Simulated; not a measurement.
# TiF6Li2, PBE +U: a self-consistent calculation at fixed positions

Program: an electronic-structure code (development build), plane waves with its own PAW datasets. The cell is a known structure type with other elements put in, at an estimated volume. It was generated, and needn't be a real material.

## Input

Lengths are in Å, energies in eV and positions fractional. Keys for the starting density, mixing and convergence are left out.

```yaml
crystal:
  lattice:
    - [2.45277665, 4.24833299, 0.0]
    - [-2.45277665, 4.24833299, 0.0]
    - [0.0, 0.0, 4.5633877]
  atoms:
    - { symbol: Ti, position: [0.0, 0.0, 0.0] }
    - { symbol: F, position: [0.329, 0.671, 0.259] }
    - { symbol: F, position: [0.0, 0.329, 0.259] }
    - { symbol: F, position: [0.671, 0.0, 0.259] }
    - { symbol: F, position: [0.0, 0.671, 0.741] }
    - { symbol: F, position: [0.671, 0.329, 0.741] }
    - { symbol: F, position: [0.329, 0.0, 0.741] }
    - { symbol: Li, position: [0.3333, 0.3334, 0.5] }
    - { symbol: Li, position: [0.6667, 0.6666, 0.5] }
kpoints:
  mp_grid: { grid: [4, 4, 4], shift: [0.0, 0.0, 0.0] }
magnetization:
  spin_polarized: false
scf:
  occupations: { method: fermi_dirac }
hamiltonian:
  pseudopotentials: { kind: paw }
  xc: pbe
  hubbard:
    projectors: all-electron-ortho-atomic
    sites: [{ species: Ti, l: d, u_eff: 6.35 }]
basis:
  ecutwfc: 420
```

## Result

- Free energy: -7766.4329 eV per cell, -862.9370 eV per atom (its zero depends on the PAW datasets)
- Energy extrapolated to zero smearing: -7766.4329 eV per cell
- Valence electrons: 60
- k-points at the start of the run: 24
- Spin: not polarised

Electrons near each atom are the smooth valence density's integral over a sphere (radii in Å: Ti 1.40, F 0.96, Li 1.40). The spheres may overlap, only waves up to 11 Å⁻¹ are summed, and the values aren't ionic charges.

| Atom | Electrons |
|---|---|
| Ti 1 | 11.02 |
| F 2 | 6.72 |
| F 3 | 6.72 |
| F 4 | 6.72 |
| F 5 | 6.72 |
| F 6 | 6.72 |
| F 7 | 6.72 |
| Li 8 | 3.72 |
| Li 9 | 3.72 |

Eigenvalues of the Hubbard occupation matrices (for one spin):

- Ti 1 3d: 0.11 0.11 0.12 0.25 0.25

Long-wave Fourier components of the smooth valence density, as the integral over the cell of the density times exp(-iG·r), in electrons:

| h k l | d, Å | Re | Im |
|---|---|---|---|
| 0 0 1 | 4.563 | 2.23 | 0.00 |
| 0 1 0 | 4.248 | 6.96 | 0.00 |
| 1 0 0 | 4.248 | 6.96 | 0.00 |
| 1 1 0 | 4.248 | 6.96 | 0.00 |
| 0 1 1 | 3.109 | 8.90 | 0.00 |
| 0 1 -1 | 3.109 | 8.90 | 0.00 |
| 1 0 1 | 3.109 | 8.89 | 0.00 |
| 1 0 -1 | 3.109 | 8.89 | 0.00 |
| 1 1 1 | 3.109 | 8.89 | 0.00 |
| 1 1 -1 | 3.109 | 8.89 | 0.00 |
| 1 2 0 | 2.453 | -5.23 | 0.00 |
| 1 -1 0 | 2.453 | -5.23 | 0.00 |
| 2 1 0 | 2.453 | -5.23 | 0.00 |
| 0 0 2 | 2.282 | -18.4 | 0.00 |

This state isn't known to be the ground state.
